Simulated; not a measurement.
# Fe2F4, revPBE0: a self-consistent calculation at fixed positions

Program: an electronic-structure code (development build), plane waves with its own PAW datasets. The cell is a known structure type with other elements put in, at an estimated volume. It was generated, and needn't be a real material.

## Input

Lengths are in Å, energies in eV and positions fractional. Keys for the starting density, mixing and convergence are left out.

```yaml
crystal:
  lattice:
    - [4.581919, 0.0, 0.0]
    - [0.0, 4.581919, 0.0]
    - [0.0, 0.0, 3.051951]
  atoms:
    - { symbol: Fe, position: [0.0, 0.0, 0.0], spin: 4.0 }
    - { symbol: Fe, position: [0.5, 0.5, 0.5], spin: -4.0 }
    - { symbol: F, position: [0.3024, 0.3024, 0.0] }
    - { symbol: F, position: [0.1976, 0.8024, 0.5] }
    - { symbol: F, position: [0.6976, 0.6976, 0.0] }
    - { symbol: F, position: [0.8024, 0.1976, 0.5] }
kpoints:
  mp_grid: { grid: [4, 4, 6], shift: [0, 0, 0] }
magnetization:
  spin_polarized: true
scf:
  occupations: { method: fermi_dirac, width: 0.012 }
hamiltonian:
  pseudopotentials: { kind: paw }
  xc: revpbe0
basis:
  ecutwfc: 420
```

## Result

- Free energy: -12204.5038 eV per cell, -2034.0840 eV per atom (its zero depends on the PAW datasets)
- Energy extrapolated to zero smearing: -12204.5038 eV per cell
- Valence electrons: 60
- k-points at the start of the run: 28
- Spin: collinear
- Total spin moment of the cell: about 0.0 μB

Electrons near each atom are the smooth valence density's integral over a sphere (radii in Å: Fe 1.40, F 0.96). The spheres may overlap, only waves up to 11 Å⁻¹ are summed, and the values aren't ionic charges. The spin moments are the program's own, from other spheres that don't overlap.

| Atom | Electrons | Spin moment, μB |
|---|---|---|
| Fe 1 | 15.91 | 3.41 |
| Fe 2 | 15.91 | -3.41 |
| F 3 | 6.84 | -0.02 |
| F 4 | 6.84 | 0.02 |
| F 5 | 6.84 | -0.02 |
| F 6 | 6.84 | 0.02 |

Long-wave Fourier components of the smooth valence density, as its integral over the cell times exp(-iG·r), in electrons:

| h k l | d, Å | Re | Im |
|---|---|---|---|
| 1 1 0 | 3.240 | 25.9 | 0.00 |
| 1 -1 0 | 3.240 | 25.9 | 0.00 |
| 0 1 1 | 2.540 | 14.1 | 0.00 |
| 0 1 -1 | 2.540 | 14.1 | 0.00 |
| 1 0 1 | 2.540 | 14.1 | 0.00 |
| 1 0 -1 | 2.540 | 14.1 | 0.00 |
| 0 2 0 | 2.291 | 4.66 | 0.00 |
| 2 0 0 | 2.291 | 4.66 | 0.00 |
| 1 1 1 | 2.221 | -15.9 | 0.00 |
| 1 1 -1 | 2.221 | -15.9 | 0.00 |
| 1 -1 1 | 2.221 | 15.9 | 0.00 |
| 1 -1 -1 | 2.221 | 15.9 | 0.00 |
| 1 2 0 | 2.049 | 9.82 | 0.00 |
| 1 -2 0 | 2.049 | -9.82 | 0.00 |

This state isn't known to be the ground state. A hybrid can settle in a wrong state on a partly filled d or f shell, so these values are doubtful.
